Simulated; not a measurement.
# Co6Sm2Mg4, PBE +U: a self-consistent calculation at fixed positions

Program: an electronic-structure code (development build), plane waves with its own PAW datasets. The cell is a known structure type with other elements put in, at an estimated volume. It was generated, and needn't be a real material.

## Input

Lengths are in Å, energies in eV and positions fractional. Keys for the starting density, mixing and convergence are left out.

```yaml
crystal:
  lattice:
    - [0.0, 9.41372544, 0.0]
    - [-2.71751024, 4.70686272, 3.24346237]
    - [2.71751024, 4.70686272, 3.24346237]
  atoms:
    - { symbol: Co, position: [0.25, 0.25, 0.25], spin: 3.0 }
    - { symbol: Co, position: [0.75, 0.75, 0.75], spin: 3.0 }
    - { symbol: Co, position: [0.0, 0.0, 0.5], spin: 3.0 }
    - { symbol: Co, position: [0.5, 0.5, 0.0], spin: 3.0 }
    - { symbol: Co, position: [0.0, 0.5, 0.0], spin: 3.0 }
    - { symbol: Co, position: [0.5, 0.0, 0.5], spin: 3.0 }
    - { symbol: Sm, position: [0.0, 0.0, 0.0], spin: 5.0 }
    - { symbol: Sm, position: [0.5, 0.5, 0.5], spin: 5.0 }
    - { symbol: Mg, position: [0.33335, 5.0e-05, 0.99995] }
    - { symbol: Mg, position: [0.83335, 0.50005, 0.49995] }
    - { symbol: Mg, position: [0.16665, 0.50005, 0.49995] }
    - { symbol: Mg, position: [0.66665, 5.0e-05, 0.99995] }
kpoints:
  mp_grid: { grid: [4, 4, 4], shift: [0.0, 0.5, 0.5] }
magnetization:
  spin_polarized: true
scf:
  occupations: { method: methfessel_paxton, width: 0.2872 }
hamiltonian:
  pseudopotentials: { kind: paw }
  xc: pbe
  hubbard:
    projectors: all-electron-ortho-atomic
    sites: [{ species: Sm, l: f, u_eff: 6.99 }]
basis:
  ecutwfc: 420
```

## Result

- Free energy: -54930.4445 eV per cell, -4577.5370 eV per atom (its zero depends on the PAW datasets)
- Energy extrapolated to zero smearing: -54930.4425 eV per cell
- Valence electrons: 174
- k-points at the start of the run: 32 (the crystal's symmetry wasn't imposed)
- Spin: collinear
- Total spin moment of the cell: about 7.7 μB

Electrons near each atom are the smooth valence density's integral over a sphere (radii in Å: Co 1.39, Sm 1.40, Mg 1.40). The spheres may overlap, only waves up to 11 Å⁻¹ are summed, and the values aren't ionic charges. The spin moments are the program's own, from other spheres that don't overlap.

| Atom | Electrons | Spin moment, μB |
|---|---|---|
| Co 1 | 16.93 | -0.64 |
| Co 2 | 16.93 | -0.64 |
| Co 3 | 16.93 | -0.65 |
| Co 4 | 16.93 | -0.64 |
| Co 5 | 16.93 | -0.64 |
| Co 6 | 16.93 | -0.65 |
| Sm 7 | 13.72 | 5.23 |
| Sm 8 | 13.72 | 5.23 |
| Mg 9 | 10.15 | 0.02 |
| Mg 10 | 10.15 | 0.02 |
| Mg 11 | 10.15 | 0.02 |
| Mg 12 | 10.15 | 0.02 |

Long-wave Fourier components of the smooth valence density, as its integral over the cell times exp(-iG·r), in electrons:

| h k l | d, Å | Re | Im |
|---|---|---|---|
| 1 1 0 | 4.707 | -23.0 | 0.01 |
| 1 0 1 | 4.707 | -23.0 | -0.01 |
| 2 1 1 | 4.707 | -22.9 | 0.00 |
| 0 1 1 | 3.244 | -30.8 | 0.00 |
| 0 1 -1 | 2.717 | 18.7 | -0.02 |
| 3 1 2 | 2.717 | 18.7 | 0.01 |
| 3 2 1 | 2.717 | 18.7 | -0.01 |
| 1 0 -1 | 2.671 | 25.3 | 0.00 |
| 1 1 2 | 2.671 | 25.3 | 0.00 |
| 1 2 1 | 2.671 | 25.3 | 0.00 |
| 1 -1 0 | 2.671 | 25.3 | 0.00 |
| 2 0 0 | 2.671 | 25.3 | 0.00 |
| 2 2 2 | 2.671 | 25.3 | 0.00 |
| 2 2 0 | 2.353 | 65.4 | 0.01 |

A later search on this cell and these settings reached a lower state, so the state above isn't the ground state. An open f shell has many self-consistent states, and a run often ends in a higher one.
